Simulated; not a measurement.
# YF3K, r2SCAN: a self-consistent calculation at fixed positions

Program: an electronic-structure code (development build), plane waves with its own PAW datasets. The cell is a known structure type with other elements put in, at an estimated volume. It was generated, and needn't be a real material.

## Input

Lengths are in Å, energies in eV and positions fractional. Keys for the starting density, mixing and convergence are left out.

```yaml
crystal:
  lattice:
    - [4.356723, 0.0, 0.0]
    - [0.0, 4.356723, 0.0]
    - [0.0, 0.0, 4.356723]
  atoms:
    - { symbol: "Y", position: [0.5, 0.5, 0.5] }
    - { symbol: F, position: [0.5, 0.5, 0.0] }
    - { symbol: F, position: [0.0, 0.5, 0.5] }
    - { symbol: F, position: [0.5, 0.0, 0.5] }
    - { symbol: K, position: [0.0, 0.0, 0.0] }
kpoints:
  mp_grid: { grid: [4, 4, 4], shift: [0.0, 0.0, 0.0] }
magnetization:
  spin_polarized: false
scf:
  occupations: { method: fermi_dirac }
  lower_state_search: "off"
hamiltonian:
  pseudopotentials: { kind: paw }
  xc: r2scan
basis:
  ecutwfc: 500
```

## Result

- Free energy: -7838.8324 eV per cell, -1567.7665 eV per atom (its zero depends on the PAW datasets)
- Energy extrapolated to zero smearing: -7838.7984 eV per cell
- Valence electrons: 41
- k-points at the start of the run: 10
- Spin: not polarised

Electrons near each atom are the smooth valence density's integral over a sphere (radii in Å: Y 1.40, F 0.96, K 1.40). The spheres may overlap, only waves up to 11 Å⁻¹ are summed, and the values aren't ionic charges.

| Atom | Electrons |
|---|---|
| Y 1 | 9.16 |
| F 2 | 6.77 |
| F 3 | 6.77 |
| F 4 | 6.77 |
| K 5 | 7.85 |

Long-wave Fourier components of the smooth valence density, as its integral over the cell times exp(-iG·r), in electrons:

| h k l | d, Å | Re | Im |
|---|---|---|---|
| 0 0 1 | 4.357 | -7.08 | 0.00 |
| 0 1 0 | 4.357 | -7.08 | 0.00 |
| 1 0 0 | 4.357 | -7.08 | 0.00 |
| 0 1 1 | 3.081 | 4.98 | 0.00 |
| 0 1 -1 | 3.081 | 4.98 | 0.00 |
| 1 0 1 | 3.081 | 4.98 | 0.00 |
| 1 0 -1 | 3.081 | 4.98 | 0.00 |
| 1 1 0 | 3.081 | 4.98 | 0.00 |
| 1 -1 0 | 3.081 | 4.98 | 0.00 |
| 1 1 1 | 2.515 | 14.7 | 0.00 |
| 1 1 -1 | 2.515 | 14.7 | 0.00 |
| 1 -1 1 | 2.515 | 14.7 | 0.00 |
| 1 -1 -1 | 2.515 | 14.7 | 0.00 |
| 0 0 2 | 2.178 | 20.0 | 0.00 |

This state isn't known to be the ground state.
